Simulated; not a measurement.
# F6PdNi, revPBE: a self-consistent calculation at fixed positions

Program: an electronic-structure code (development build), plane waves with its own PAW datasets. The cell is a known structure type with other elements put in, at an estimated volume. It was generated, and needn't be a real material.

## Input

Lengths are in Å, energies in eV and positions fractional. Keys for the starting density, mixing and convergence are left out.

```yaml
crystal:
  lattice:
    - [2.436098, 4.21944, 0.0]
    - [-2.436098, 4.21944, 0.0]
    - [0.0, -2.81296, 4.491604]
  atoms:
    - { symbol: F, position: [0.244, 0.624, 0.775] }
    - { symbol: F, position: [0.907, 0.244, 0.775] }
    - { symbol: F, position: [0.624, 0.907, 0.775] }
    - { symbol: F, position: [0.756, 0.376, 0.225] }
    - { symbol: F, position: [0.093, 0.756, 0.225] }
    - { symbol: F, position: [0.376, 0.093, 0.225] }
    - { symbol: Pd, position: [0.0, 0.0, 0.0], spin: 1, spin_axis: [1.0, 0.0, 0.0] }
    - { symbol: Ni, position: [0.5, 0.5, 0.5], spin: 2, spin_axis: [-0.5, 0.86602, 0.0] }
kpoints:
  mp_grid: { grid: [5, 5, 4], shift: [0.5, 0.5, 0.0] }
magnetization:
  noncollinear: true
  spin_orbit: false
scf:
  occupations: { method: fermi_dirac }
hamiltonian:
  pseudopotentials: { kind: paw }
  xc: revpbe
basis:
  ecutwfc: 420
```

## Result

- Free energy: -17674.5100 eV per cell, -2209.3138 eV per atom (its zero depends on the PAW datasets)
- Energy extrapolated to zero smearing: -17674.5093 eV per cell
- Valence electrons: 78
- k-points at the start of the run: 51
- Spin: spinor wavefunctions
- Total spin moment of the cell: about (-0.4, 2.0, 0.0) μB

Electrons near each atom are the smooth valence density's integral over a sphere (radii in Å: F 0.96, Pd 1.40, Ni 1.38). The spheres may overlap, only waves up to 11 Å⁻¹ are summed, and the values aren't ionic charges. The spin moments are the program's own, under a smooth weight round each atom that overlaps its neighbours', so an atom can show some of a neighbour's spin and they needn't add up to the total.

| Atom | Electrons | Spin moment (x, y, z), μB |
|---|---|---|
| F 1 | 6.78 | -0.02, 0.09, 0.00 |
| F 2 | 6.78 | -0.02, 0.09, 0.00 |
| F 3 | 6.78 | -0.02, 0.09, 0.00 |
| F 4 | 6.78 | -0.02, 0.09, 0.00 |
| F 5 | 6.78 | -0.02, 0.09, 0.00 |
| F 6 | 6.78 | -0.02, 0.09, 0.00 |
| Pd 7 | 19.25 | -0.01, 0.06, 0.00 |
| Ni 8 | 17.37 | -0.32, 1.60, 0.00 |

Long-wave Fourier components of the smooth valence density, as its integral over the cell times exp(-iG·r), in electrons:

| h k l | d, Å | Re | Im |
|---|---|---|---|
| 0 0 1 | 4.492 | 4.75 | 0.00 |
| 0 1 0 | 4.027 | 0.57 | 0.00 |
| 1 0 0 | 4.027 | 0.57 | 0.00 |
| 1 1 -1 | 4.027 | 0.57 | 0.00 |
| 1 1 0 | 3.576 | 30.2 | 0.00 |
| 0 1 -1 | 3.576 | 30.2 | 0.00 |
| 1 0 -1 | 3.576 | 30.2 | 0.00 |
| 0 1 1 | 2.633 | 20.4 | 0.00 |
| 1 0 1 | 2.633 | 20.4 | 0.00 |
| 1 1 -2 | 2.633 | 20.4 | 0.00 |
| 1 2 -1 | 2.436 | 7.63 | 0.00 |
| 2 1 -1 | 2.436 | 7.63 | 0.00 |
| 1 -1 0 | 2.436 | 7.63 | 0.00 |
| 0 1 -2 | 2.271 | -3.51 | 0.00 |

This state isn't known to be the ground state.
